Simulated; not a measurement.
# Bi2Pd4Ge8Li2, r2SCAN: a self-consistent calculation at fixed positions

Program: an electronic-structure code (development build), plane waves with its own PAW datasets. The cell is a known structure type with other elements put in, at an estimated volume. It was generated, and needn't be a real material.

## Input

Lengths are in Å, energies in eV and positions fractional. Keys for the starting density, mixing and convergence are left out.

```yaml
crystal:
  lattice:
    - [7.6837, 0.0, 0.0]
    - [0.0, 7.6837, 0.0]
    - [0.0, 0.0, 4.842769]
  atoms:
    - { symbol: Bi, position: [0.25, 0.25, 0.4956] }
    - { symbol: Bi, position: [0.75, 0.75, 0.5044] }
    - { symbol: Pd, position: [0.0, 0.0, 0.0] }
    - { symbol: Pd, position: [0.5, 0.0, 0.0] }
    - { symbol: Pd, position: [0.5, 0.5, 0.0] }
    - { symbol: Pd, position: [0.0, 0.5, 0.0] }
    - { symbol: Ge, position: [0.25, 0.9778, 0.235] }
    - { symbol: Ge, position: [0.5222, 0.25, 0.235] }
    - { symbol: Ge, position: [0.25, 0.5222, 0.235] }
    - { symbol: Ge, position: [0.9778, 0.25, 0.235] }
    - { symbol: Ge, position: [0.75, 0.0222, 0.765] }
    - { symbol: Ge, position: [0.0222, 0.75, 0.765] }
    - { symbol: Ge, position: [0.75, 0.4778, 0.765] }
    - { symbol: Ge, position: [0.4778, 0.75, 0.765] }
    - { symbol: Li, position: [0.75, 0.25, 0.5] }
    - { symbol: Li, position: [0.25, 0.75, 0.5] }
kpoints:
  mp_grid: { grid: [3, 3, 4], shift: [0.5, 0.5, 0.5] }
magnetization:
  spin_polarized: false
scf:
  occupations: { method: cold, width: 0.0263 }
  lower_state_search: "off"
hamiltonian:
  pseudopotentials: { kind: paw }
  xc: r2scan
basis:
  ecutwfc: 500
```

## Result

- Free energy: -87582.8324 eV per cell, -5473.9270 eV per atom (its zero depends on the PAW datasets)
- Energy extrapolated to zero smearing: -87582.8329 eV per cell
- Valence electrons: 220
- k-points at the start of the run: 6
- Spin: not polarised

Electrons near each atom are the smooth valence density's integral over a sphere (radii in Å: Bi 1.40, Pd 1.40, Ge 1.40, Li 1.40). The spheres may overlap, only waves up to 11 Å⁻¹ are summed, and the values aren't ionic charges.

| Atom | Electrons |
|---|---|
| Bi 1 | 13.28 |
| Bi 2 | 13.28 |
| Pd 3 | 17.96 |
| Pd 4 | 17.96 |
| Pd 5 | 17.96 |
| Pd 6 | 17.96 |
| Ge 7 | 13.57 |
| Ge 8 | 13.57 |
| Ge 9 | 13.57 |
| Ge 10 | 13.57 |
| Ge 11 | 13.57 |
| Ge 12 | 13.57 |
| Ge 13 | 13.57 |
| Ge 14 | 13.57 |
| Li 15 | 3.75 |
| Li 16 | 3.75 |

Long-wave Fourier components of the smooth valence density, as its integral over the cell times exp(-iG·r), in electrons:

| h k l | d, Å | Re | Im |
|---|---|---|---|
| 1 1 0 | 5.433 | -5.31 | 0.00 |
| 1 -1 0 | 5.433 | 5.31 | 0.00 |
| 0 0 1 | 4.843 | 41.6 | 0.00 |
| 0 1 1 | 4.097 | -38.9 | 0.00 |
| 0 1 -1 | 4.097 | 38.9 | 0.00 |
| 1 0 1 | 4.097 | -38.9 | 0.00 |
| 1 0 -1 | 4.097 | 38.9 | 0.00 |
| 0 2 0 | 3.842 | 29.1 | 0.00 |
| 2 0 0 | 3.842 | 29.1 | 0.00 |
| 1 1 1 | 3.615 | 15.6 | 0.00 |
| 1 1 -1 | 3.615 | 15.6 | 0.00 |
| 1 -1 1 | 3.615 | -15.6 | 0.00 |
| 1 -1 -1 | 3.615 | -15.6 | 0.00 |
| 0 2 1 | 3.010 | 66.3 | 0.00 |

This state isn't known to be the ground state.
